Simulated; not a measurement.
# Li6Nd2As4, PBE +U: a self-consistent calculation at fixed positions

Program: an electronic-structure code (development build), plane waves with its own PAW datasets. The cell is a known structure type with other elements put in, at an estimated volume. It was generated, and needn't be a real material.

## Input

Lengths are in Å, energies in eV and positions fractional. Keys for the starting density, mixing and convergence are left out.

```yaml
crystal:
  lattice:
    - [2.20140448, 3.81294008, 0.0]
    - [-4.40280897, 7.62588015, 0.0]
    - [0.0, 0.0, 6.9863442]
  atoms:
    - { symbol: Li, position: [0.3333, 0.1667, 0.648] }
    - { symbol: Li, position: [0.3333, 0.6667, 0.648] }
    - { symbol: Li, position: [0.6667, 0.3333, 0.352] }
    - { symbol: Li, position: [0.6667, 0.8333, 0.352] }
    - { symbol: Li, position: [0.0, 0.0, 0.5] }
    - { symbol: Li, position: [0.0, 0.5, 0.5] }
    - { symbol: Nd, position: [0.0, 0.0, 0.0], spin: 3.0 }
    - { symbol: Nd, position: [0.0, 0.5, 0.0], spin: -3.0 }
    - { symbol: As, position: [0.3333, 0.1667, 0.24792] }
    - { symbol: As, position: [0.3333, 0.6667, 0.24792] }
    - { symbol: As, position: [0.6667, 0.3333, 0.75208] }
    - { symbol: As, position: [0.6667, 0.8333, 0.75208] }
kpoints:
  mp_grid: { grid: [5, 3, 3], shift: [0.5, 0.5, 0.0] }
magnetization:
  spin_polarized: true
scf:
  occupations: { method: fermi_dirac }
hamiltonian:
  pseudopotentials: { kind: paw }
  xc: pbe
  hubbard:
    projectors: all-electron-ortho-atomic
    sites: [{ species: Nd, l: f, u_eff: 2.65 }]
basis:
  ecutwfc: 420
```

## Result

- Free energy: -35325.6223 eV per cell, -2943.8019 eV per atom (its zero depends on the PAW datasets)
- Energy extrapolated to zero smearing: -35325.6112 eV per cell
- Valence electrons: 106
- k-points at the start of the run: 23
- Spin: collinear
- Total spin moment of the cell: about 0.0 μB

Electrons near each atom are the smooth valence density's integral over a sphere (radii in Å: Li 1.40, Nd 1.40, As 1.40). The spheres may overlap, only waves up to 11 Å⁻¹ are summed, and the values aren't ionic charges. The spin moments are the program's own, from other spheres that don't overlap.

| Atom | Electrons | Spin moment, μB |
|---|---|---|
| Li 1 | 2.81 | 0.00 |
| Li 2 | 2.81 | 0.00 |
| Li 3 | 2.81 | 0.00 |
| Li 4 | 2.81 | 0.00 |
| Li 5 | 2.56 | 0.00 |
| Li 6 | 2.56 | 0.00 |
| Nd 7 | 11.43 | 3.10 |
| Nd 8 | 11.43 | -3.10 |
| As 9 | 14.12 | -0.01 |
| As 10 | 14.12 | 0.01 |
| As 11 | 14.12 | 0.01 |
| As 12 | 14.12 | -0.01 |

Long-wave Fourier components of the smooth valence density, as its integral over the cell times exp(-iG·r), in electrons:

| h k l | d, Å | Re | Im |
|---|---|---|---|
| 0 0 1 | 6.986 | 12.8 | 0.00 |
| 0 2 0 | 3.813 | -6.65 | 0.00 |
| 1 0 0 | 3.813 | -6.62 | 0.00 |
| 1 2 0 | 3.813 | -6.62 | 0.00 |
| 0 0 2 | 3.493 | -27.4 | 0.00 |
| 0 2 1 | 3.347 | -19.1 | 0.00 |
| 0 2 -1 | 3.347 | 45.0 | 0.00 |
| 1 0 1 | 3.347 | -19.1 | 0.00 |
| 1 0 -1 | 3.347 | 45.0 | 0.00 |
| 1 2 1 | 3.347 | 45.0 | 0.00 |
| 1 2 -1 | 3.347 | -19.1 | 0.00 |
| 0 2 2 | 2.576 | 26.3 | 0.00 |
| 0 2 -2 | 2.576 | 39.4 | 0.00 |
| 1 0 2 | 2.576 | 26.2 | 0.00 |

This state isn't known to be the ground state. An open f shell has many self-consistent states, and a run often ends in a higher one.
